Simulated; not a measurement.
# Hg2La2, a composed functional: a self-consistent calculation at fixed positions

Program: an electronic-structure code (development build), plane waves with its own PAW datasets. The cell is a known structure type with other elements put in, then strained and with its atoms displaced. It was generated, and needn't be a real material.

## Input

Lengths are in Å, energies in eV and positions fractional. Keys for the starting density, mixing and convergence are left out.

```yaml
crystal:
  lattice:
    - [3.817431, -0.104759, 0.012981]
    - [-1.99944, 3.174182, 0.008782]
    - [0.032086, 0.043589, 8.802033]
  atoms:
    - { symbol: Hg, position: [0.399952, 0.748129, 0.274559] }
    - { symbol: Hg, position: [0.634664, 0.316824, 0.75069] }
    - { symbol: La, position: [0.908216, 0.870839, 0.000988] }
    - { symbol: La, position: [0.996707, 0.958096, 0.510779] }
kpoints:
  mp_grid: { grid: [6, 6, 2], shift: [0.0, 0.0, 0.0] }
magnetization:
  spin_polarized: false
scf:
  occupations: { method: fermi_dirac }
  lower_state_search: "off"
hamiltonian:
  pseudopotentials: { kind: paw }
  xc: { exchange: { b88: 0.39, pbe: 0.61 }, correlation: pbe }
basis:
  ecutwfc: 420
```

## Result

- Free energy: -40178.6936 eV per cell, -10044.6734 eV per atom (its zero depends on the PAW datasets)
- Energy extrapolated to zero smearing: -40178.6229 eV per cell
- Valence electrons: 62
- k-points at the start of the run: 40
- Spin: not polarised

Electrons near each atom are the smooth valence density's integral over a sphere (radii in Å: Hg 1.40, La 1.40). The spheres may overlap, only waves up to 11 Å⁻¹ are summed, and the values aren't ionic charges.

| Atom | Electrons |
|---|---|
| Hg 1 | 18.78 |
| Hg 2 | 18.84 |
| La 3 | 8.36 |
| La 4 | 8.42 |

Long-wave Fourier components of the smooth valence density, as its integral over the cell times exp(-iG·r), in electrons:

| h k l | d, Å | Re | Im |
|---|---|---|---|
| 0 0 1 | 8.802 | -2.79 | 0.81 |
| 0 0 2 | 4.401 | -17.8 | 4.00 |
| 1 -1 0 | 3.338 | -4.32 | -3.51 |
| 1 0 0 | 3.174 | -11.3 | 4.57 |
| 1 -1 1 | 3.122 | 23.3 | 0.66 |
| 1 -1 -1 | 3.120 | -21.1 | -3.96 |
| 0 1 0 | 3.118 | 1.56 | 5.29 |
| 1 0 1 | 2.997 | -15.7 | 5.21 |
| 1 0 -1 | 2.975 | 17.3 | 1.27 |
| 0 1 1 | 2.949 | 22.2 | -4.84 |
| 0 0 3 | 2.934 | 5.39 | -0.55 |
| 0 1 -1 | 2.930 | -24.2 | 4.48 |
| 1 -1 2 | 2.661 | 14.1 | -2.47 |
| 1 -1 -2 | 2.658 | 19.6 | 2.43 |

This state isn't known to be the ground state.
